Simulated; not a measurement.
# Na2Br2, ωPBEh: a self-consistent calculation at fixed positions

Program: an electronic-structure code (development build), plane waves with its own PAW datasets. The cell is strained, with displaced atoms. It was generated, and needn't be a real material.

## Input

Lengths are in Å, energies in eV and positions fractional. Keys for the starting density, mixing and convergence are left out.

```yaml
crystal:
  lattice:
    - [-2.938831, 5.863063, 2.918346]
    - [2.912035, -0.02002, 2.931589]
    - [2.926252, 2.942361, -0.034237]
  atoms:
    - { symbol: Na, position: [0.976585, 0.036301, 0.027404] }
    - { symbol: Na, position: [0.547312, 0.533739, 0.922583] }
    - { symbol: Br, position: [0.242272, 0.759155, 0.484659] }
    - { symbol: Br, position: [0.732066, 0.294048, 0.510845] }
kpoints:
  mp_grid: { grid: [2, 3, 3], shift: [0, 0, 0] }
magnetization:
  spin_polarized: false
scf:
  occupations: { method: fermi_dirac }
hamiltonian:
  pseudopotentials: { kind: paw }
  xc: wpbeh
basis:
  ecutwfc: 420
```

## Result

The hybrid ran on the mesh above. Its free energy and density were then corrected to a 3×5×5 mesh, by adding the change that a PBE run showed between the two meshes.

- Free energy: -8549.5644 eV per cell, -2137.3911 eV per atom (its zero depends on the PAW datasets)
- Valence electrons: 32
- k-points at the start of the run: 10
- Spin: not polarised

Electrons near each atom are the smooth valence density's integral over a sphere (radii in Å: Na 1.40, Br 1.40). The spheres may overlap, only waves up to 11 Å⁻¹ are summed, and the values aren't ionic charges.

| Atom | Electrons |
|---|---|
| Na 1 | 8.24 |
| Na 2 | 8.36 |
| Br 3 | 6.11 |
| Br 4 | 6.20 |

Long-wave Fourier components of the smooth valence density, as the integral over the cell of the density times exp(-iG·r), in electrons:

| h k l | d, Å | Re | Im |
|---|---|---|---|
| 1 0 0 | 6.774 | -0.11 | 3.47 |
| 1 0 1 | 3.563 | -0.27 | -1.56 |
| 0 1 0 | 3.554 | -0.86 | 0.01 |
| 0 1 1 | 3.519 | 1.14 | -4.87 |
| 0 0 1 | 3.419 | 5.85 | 1.98 |
| 1 -1 0 | 3.397 | 6.56 | 0.21 |
| 2 0 0 | 3.387 | 5.40 | -3.04 |
| 1 1 1 | 3.366 | 6.73 | -1.39 |
| 1 1 0 | 2.945 | 17.9 | -4.24 |
| 2 0 1 | 2.942 | 18.6 | 1.06 |
| 1 -1 -1 | 2.926 | 16.4 | 1.13 |
| 1 0 -1 | 2.712 | 2.07 | 6.54 |
| 2 -1 0 | 2.694 | 0.37 | 5.79 |
| 2 1 1 | 2.679 | -0.30 | 1.29 |

This state isn't known to be the ground state.
